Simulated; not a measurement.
# Eu4Sn4In4, PBE: a self-consistent calculation at fixed positions

Program: an electronic-structure code (development build), plane waves with its own PAW datasets. The cell is a known structure type with other elements put in, then strained and with its atoms displaced. It was generated, and needn't be a real material.

## Input

Lengths are in Å, energies in eV and positions fractional. Keys for the starting density, mixing and convergence are left out.

```yaml
crystal:
  lattice:
    - [2.273785, 3.913111, 0.005442]
    - [-2.261446, 3.905987, -0.006195]
    - [0.049231, -0.001838, 19.082839]
  atoms:
    - { symbol: Eu, position: [0.025142, 0.008759, 0.979847] }
    - { symbol: Eu, position: [0.936908, 0.047919, 0.488817] }
    - { symbol: Eu, position: [0.029272, 0.987638, 0.258682] }
    - { symbol: Eu, position: [0.000122, 0.122587, 0.771248] }
    - { symbol: Sn, position: [0.648583, 0.669529, 0.141228] }
    - { symbol: Sn, position: [0.365789, 0.312888, 0.650134] }
    - { symbol: Sn, position: [0.627379, 0.628119, 0.351366] }
    - { symbol: Sn, position: [0.316081, 0.385267, 0.853016] }
    - { symbol: In, position: [0.233645, 0.357948, 0.119738] }
    - { symbol: In, position: [0.770284, 0.60192, 0.615146] }
    - { symbol: In, position: [0.275497, 0.369985, 0.386209] }
    - { symbol: In, position: [0.592187, 0.749336, 0.88227] }
kpoints:
  mp_grid: { grid: [5, 5, 1], shift: [0.0, 0.5, 0.5] }
magnetization:
  spin_polarized: false
scf:
  occupations: { method: fermi_dirac }
  lower_state_search: "off"
hamiltonian:
  pseudopotentials: { kind: paw }
  xc: pbe
basis:
  ecutwfc: 420
```

## Result

- Free energy: -81527.8911 eV per cell, -6793.9909 eV per atom (its zero depends on the PAW datasets)
- Energy extrapolated to zero smearing: -81526.1160 eV per cell
- Valence electrons: 176
- k-points at the start of the run: 13
- Spin: not polarised

Electrons near each atom are the smooth valence density's integral over a sphere (radii in Å: Eu 1.40, Sn 1.40, In 1.40). The spheres may overlap, only waves up to 11 Å⁻¹ are summed, and the values aren't ionic charges.

| Atom | Electrons |
|---|---|
| Eu 1 | 14.73 |
| Eu 2 | 14.70 |
| Eu 3 | 14.78 |
| Eu 4 | 14.86 |
| Sn 5 | 12.51 |
| Sn 6 | 12.44 |
| Sn 7 | 12.55 |
| Sn 8 | 12.62 |
| In 9 | 11.76 |
| In 10 | 11.70 |
| In 11 | 11.77 |
| In 12 | 11.85 |

Long-wave Fourier components of the smooth valence density, as its integral over the cell times exp(-iG·r), in electrons:

| h k l | d, Å | Re | Im |
|---|---|---|---|
| 0 0 1 | 19.083 | 1.49 | 1.17 |
| 0 0 2 | 9.541 | -9.05 | 11.9 |
| 0 0 3 | 6.361 | -4.58 | 1.91 |
| 0 0 4 | 4.771 | -29.3 | 0.25 |
| 1 0 0 | 3.928 | 15.0 | -5.03 |
| 0 1 0 | 3.918 | 0.38 | -10.5 |
| 1 1 0 | 3.909 | 6.46 | -13.5 |
| 1 0 1 | 3.851 | 0.60 | -11.1 |
| 1 0 -1 | 3.844 | -3.20 | -7.78 |
| 0 1 -1 | 3.841 | -8.97 | 6.08 |
| 0 1 1 | 3.834 | 20.5 | 7.60 |
| 1 1 -1 | 3.830 | 2.94 | -2.76 |
| 1 1 1 | 3.830 | -6.42 | -10.2 |
| 0 0 5 | 3.817 | 0.53 | 0.58 |

This state isn't known to be the ground state.
